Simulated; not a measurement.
# ITmO4Bi2, PBE: a self-consistent calculation at fixed positions

Program: an electronic-structure code (development build), plane waves with its own PAW datasets. The cell is strained, with displaced atoms. It was generated, and needn't be a real material.

## Input

Lengths are in Å, energies in eV and positions fractional. Keys for the starting density, mixing and convergence are left out.

```yaml
crystal:
  lattice:
    - [3.973519, 0.157313, 0.005103]
    - [0.157313, 3.928125, 0.123974]
    - [0.012554, 0.305017, 9.718002]
  atoms:
    - { symbol: I, position: [0.01794, 0.014907, 0.519725] }
    - { symbol: Tm, position: [0.045018, 0.968297, 0.995662] }
    - { symbol: O, position: [0.501248, 0.948761, 0.838927] }
    - { symbol: O, position: [0.118916, 0.439598, 0.860163] }
    - { symbol: O, position: [0.500076, 0.967287, 0.119894] }
    - { symbol: O, position: [0.014877, 0.517385, 0.16724] }
    - { symbol: Bi, position: [0.426211, 0.577754, 0.719029] }
    - { symbol: Bi, position: [0.472229, 0.454725, 0.270784] }
kpoints:
  mp_grid: { grid: [5, 5, 2], shift: [0.5, 0.5, 0.5] }
magnetization:
  spin_polarized: false
scf:
  occupations: { method: fermi_dirac }
  lower_state_search: "off"
hamiltonian:
  pseudopotentials: { kind: paw }
  xc: pbe
basis:
  ecutwfc: 420
```

## Result

- Free energy: -47488.3975 eV per cell, -5936.0497 eV per atom (its zero depends on the PAW datasets)
- Energy extrapolated to zero smearing: -47488.1605 eV per cell
- Valence electrons: 94
- k-points at the start of the run: 25
- Spin: not polarised

Electrons near each atom are the smooth valence density's integral over a sphere (radii in Å: I 1.40, Tm 1.40, O 0.95, Bi 1.40). The spheres may overlap, only waves up to 11 Å⁻¹ are summed, and the values aren't ionic charges.

| Atom | Electrons |
|---|---|
| I 1 | 15.16 |
| Tm 2 | 20.81 |
| O 3 | 5.70 |
| O 4 | 5.75 |
| O 5 | 5.60 |
| O 6 | 5.66 |
| Bi 7 | 13.19 |
| Bi 8 | 12.67 |

Long-wave Fourier components of the smooth valence density, as its integral over the cell times exp(-iG·r), in electrons:

| h k l | d, Å | Re | Im |
|---|---|---|---|
| 0 0 1 | 9.704 | 15.6 | 2.87 |
| 0 0 2 | 4.852 | 5.44 | -3.57 |
| 1 0 0 | 3.964 | 9.43 | -16.5 |
| 0 1 0 | 3.913 | 11.6 | 5.57 |
| 0 1 1 | 3.711 | 3.30 | 8.85 |
| 1 0 -1 | 3.671 | 1.52 | -5.32 |
| 1 0 1 | 3.668 | 11.5 | -4.52 |
| 0 1 -1 | 3.553 | 14.3 | 0.66 |
| 0 0 3 | 3.235 | -2.41 | 5.28 |
| 0 1 2 | 3.144 | 45.2 | -1.39 |
| 1 0 -2 | 3.071 | 36.6 | 0.89 |
| 1 0 2 | 3.068 | 39.8 | -1.36 |
| 0 1 -2 | 2.957 | 36.5 | 2.23 |
| 1 1 0 | 2.902 | 22.3 | 0.07 |

This state isn't known to be the ground state.
